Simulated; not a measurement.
# YAs2Ru3, a composed functional: a self-consistent calculation at fixed positions

Program: an electronic-structure code (development build), plane waves with its own PAW datasets. The cell is a known structure type with other elements put in, then strained and with its atoms displaced. It was generated, and needn't be a real material.

## Input

Lengths are in Å, energies in eV and positions fractional. Keys for the starting density, mixing and convergence are left out.

```yaml
crystal:
  lattice:
    - [6.095341, -0.023594, -0.00452]
    - [-3.068104, 5.270068, 0.029247]
    - [-0.002497, 0.017216, 3.386904]
  atoms:
    - { symbol: "Y", position: [0.990264, 0.983881, 0.019827] }
    - { symbol: As, position: [0.327992, 0.67002, 0.981993] }
    - { symbol: As, position: [0.714404, 0.345352, 0.013188] }
    - { symbol: Ru, position: [0.498151, 0.997243, 0.510959] }
    - { symbol: Ru, position: [0.491312, 0.500347, 0.5036] }
    - { symbol: Ru, position: [0.975823, 0.502309, 0.508612] }
kpoints:
  mp_grid: { grid: [4, 4, 5], shift: [0.5, 0.5, 0.5] }
magnetization:
  spin_polarized: false
scf:
  occupations: { method: methfessel_paxton, width: 0.1103 }
  lower_state_search: "off"
hamiltonian:
  pseudopotentials: { kind: paw }
  xc: { exchange: { pbe: 0.45, rpbe: 0.55 }, correlation: lda }
basis:
  ecutwfc: 420
```

## Result

- Free energy: -31483.7896 eV per cell, -5247.2983 eV per atom (its zero depends on the PAW datasets)
- Energy extrapolated to zero smearing: -31483.7887 eV per cell
- Valence electrons: 89
- k-points at the start of the run: 40
- Spin: not polarised

Electrons near each atom are the smooth valence density's integral over a sphere (radii in Å: Y 1.40, As 1.40, Ru 1.40). The spheres may overlap, only waves up to 11 Å⁻¹ are summed, and the values aren't ionic charges.

| Atom | Electrons |
|---|---|
| Y 1 | 8.72 |
| As 2 | 14.70 |
| As 3 | 15.00 |
| Ru 4 | 15.34 |
| Ru 5 | 15.20 |
| Ru 6 | 15.73 |

Long-wave Fourier components of the smooth valence density, as its integral over the cell times exp(-iG·r), in electrons:

| h k l | d, Å | Re | Im |
|---|---|---|---|
| 1 -1 0 | 5.291 | -20.9 | -0.38 |
| 0 1 0 | 5.258 | -18.8 | 1.97 |
| 1 0 0 | 5.256 | -14.3 | 2.87 |
| 0 0 1 | 3.387 | -4.93 | 1.18 |
| 1 -2 0 | 3.049 | 15.3 | -0.10 |
| 2 -1 0 | 3.048 | 14.7 | -8.34 |
| 1 1 0 | 3.029 | 14.7 | -3.93 |
| 1 -1 -1 | 2.861 | 3.57 | 3.36 |
| 0 1 1 | 2.861 | 2.38 | -0.12 |
| 1 0 1 | 2.852 | 9.16 | -0.90 |
| 1 -1 1 | 2.844 | 0.58 | 0.14 |
| 1 0 -1 | 2.842 | 5.64 | 1.71 |
| 0 1 -1 | 2.834 | 5.48 | 1.39 |
| 2 -2 0 | 2.646 | 25.1 | 4.11 |

This state isn't known to be the ground state.
